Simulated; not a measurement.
# AgCd2Ce, PBE: a self-consistent calculation at fixed positions

Program: an electronic-structure code (development build), plane waves with its own PAW datasets. The cell is strained, with displaced atoms. It was generated, and needn't be a real material.

## Input

Lengths are in Å, energies in eV and positions fractional. Keys for the starting density, mixing and convergence are left out.

```yaml
crystal:
  lattice:
    - [-0.105365, 3.297473, 3.29401]
    - [3.197548, -0.023367, 3.212013]
    - [3.234186, 3.252113, -0.060006]
  atoms:
    - { symbol: Ag, position: [0.987406, 0.977153, 0.12141] }
    - { symbol: Cd, position: [0.27217, 0.233567, 0.23556] }
    - { symbol: Cd, position: [0.751996, 0.75269, 0.787854] }
    - { symbol: Ce, position: [0.510211, 0.523431, 0.515812] }
kpoints:
  mp_grid: { grid: [5, 5, 5], shift: [0.5, 0.5, 0.0] }
magnetization:
  spin_polarized: false
scf:
  occupations: { method: cold, width: 0.0344 }
  lower_state_search: "off"
hamiltonian:
  pseudopotentials: { kind: paw }
  xc: pbe
basis:
  ecutwfc: 420
```

## Result

- Free energy: -30672.6819 eV per cell, -7668.1705 eV per atom (its zero depends on the PAW datasets)
- Energy extrapolated to zero smearing: -30672.6820 eV per cell
- Valence electrons: 71
- k-points at the start of the run: 63
- Spin: not polarised

Electrons near each atom are the smooth valence density's integral over a sphere (radii in Å: Ag 1.40, Cd 1.40, Ce 1.40). The spheres may overlap, only waves up to 11 Å⁻¹ are summed, and the values aren't ionic charges.

| Atom | Electrons |
|---|---|
| Ag 1 | 18.44 |
| Cd 2 | 19.26 |
| Cd 3 | 19.21 |
| Ce 4 | 9.73 |

Long-wave Fourier components of the smooth valence density, as its integral over the cell times exp(-iG·r), in electrons:

| h k l | d, Å | Re | Im |
|---|---|---|---|
| 1 0 0 | 3.876 | 6.13 | 1.74 |
| 0 0 1 | 3.805 | 9.15 | -9.83 |
| 0 1 0 | 3.749 | 9.92 | 3.10 |
| 1 1 1 | 3.713 | 1.56 | -4.99 |
| 1 0 1 | 3.286 | -12.4 | -5.11 |
| 1 1 0 | 3.281 | -10.2 | 2.76 |
| 0 1 1 | 3.266 | -11.7 | -8.20 |
| 1 0 -1 | 2.366 | 31.0 | 7.64 |
| 1 -1 0 | 2.341 | 34.2 | -3.01 |
| 2 1 1 | 2.329 | 32.6 | -9.32 |
| 0 1 -1 | 2.315 | 30.0 | 10.2 |
| 1 1 2 | 2.293 | 24.8 | -14.1 |
| 1 2 1 | 2.266 | 31.7 | -6.09 |
| 2 1 0 | 2.009 | 7.73 | 2.76 |

This state isn't known to be the ground state.
